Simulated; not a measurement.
# Ca2Be2As2, r2SCAN: a self-consistent calculation at fixed positions

Program: an electronic-structure code (development build), plane waves with its own PAW datasets. The cell is a known structure type with other elements put in, then strained and with its atoms displaced. It was generated, and needn't be a real material.

## Input

Lengths are in Å, energies in eV and positions fractional. Keys for the starting density, mixing and convergence are left out.

```yaml
crystal:
  lattice:
    - [3.818239, 0.020088, 0.014457]
    - [-1.891723, 3.360581, -0.063065]
    - [0.033865, -0.151024, 9.111431]
  atoms:
    - { symbol: Ca, position: [0.98573, 0.050549, 0.000336] }
    - { symbol: Ca, position: [0.997263, 0.01062, 0.510436] }
    - { symbol: Be, position: [0.277812, 0.689542, 0.752814] }
    - { symbol: Be, position: [0.611509, 0.306119, 0.240522] }
    - { symbol: As, position: [0.391122, 0.682153, 0.256397] }
    - { symbol: As, position: [0.707606, 0.321132, 0.779762] }
kpoints:
  mp_grid: { grid: [5, 5, 2], shift: [0.0, 0.5, 0.0] }
magnetization:
  spin_polarized: false
scf:
  occupations: { method: fermi_dirac }
  lower_state_search: "off"
hamiltonian:
  pseudopotentials: { kind: paw }
  xc: r2scan
basis:
  ecutwfc: 500
```

## Result

- Free energy: -13562.4065 eV per cell, -2260.4011 eV per atom (its zero depends on the PAW datasets)
- Energy extrapolated to zero smearing: -13562.3725 eV per cell
- Valence electrons: 54
- k-points at the start of the run: 26
- Spin: not polarised

Electrons near each atom are the smooth valence density's integral over a sphere (radii in Å: Ca 1.40, Be 1.31, As 1.40). The spheres may overlap, only waves up to 11 Å⁻¹ are summed, and the values aren't ionic charges.

| Atom | Electrons |
|---|---|
| Ca 1 | 8.51 |
| Ca 2 | 8.41 |
| Be 3 | 2.24 |
| Be 4 | 2.21 |
| As 5 | 14.37 |
| As 6 | 14.42 |

Long-wave Fourier components of the smooth valence density, as its integral over the cell times exp(-iG·r), in electrons:

| h k l | d, Å | Re | Im |
|---|---|---|---|
| 0 0 1 | 9.107 | 2.25 | 0.35 |
| 0 0 2 | 4.554 | -11.6 | 4.42 |
| 0 1 0 | 3.369 | 2.10 | -2.23 |
| 1 0 0 | 3.337 | 0.16 | 4.02 |
| 1 -1 0 | 3.307 | -0.26 | 6.01 |
| 0 1 -1 | 3.195 | -18.6 | -3.95 |
| 1 0 -1 | 3.143 | 15.2 | -3.52 |
| 1 -1 1 | 3.131 | 14.0 | -5.02 |
| 0 1 1 | 3.126 | 16.6 | -3.44 |
| 1 0 1 | 3.124 | -15.6 | 8.78 |
| 1 -1 -1 | 3.086 | -17.4 | 5.08 |
| 0 0 3 | 3.036 | -4.17 | 2.58 |
| 0 1 -2 | 2.752 | 15.8 | -0.11 |
| 1 -1 2 | 2.705 | 20.8 | -4.18 |

This state isn't known to be the ground state.
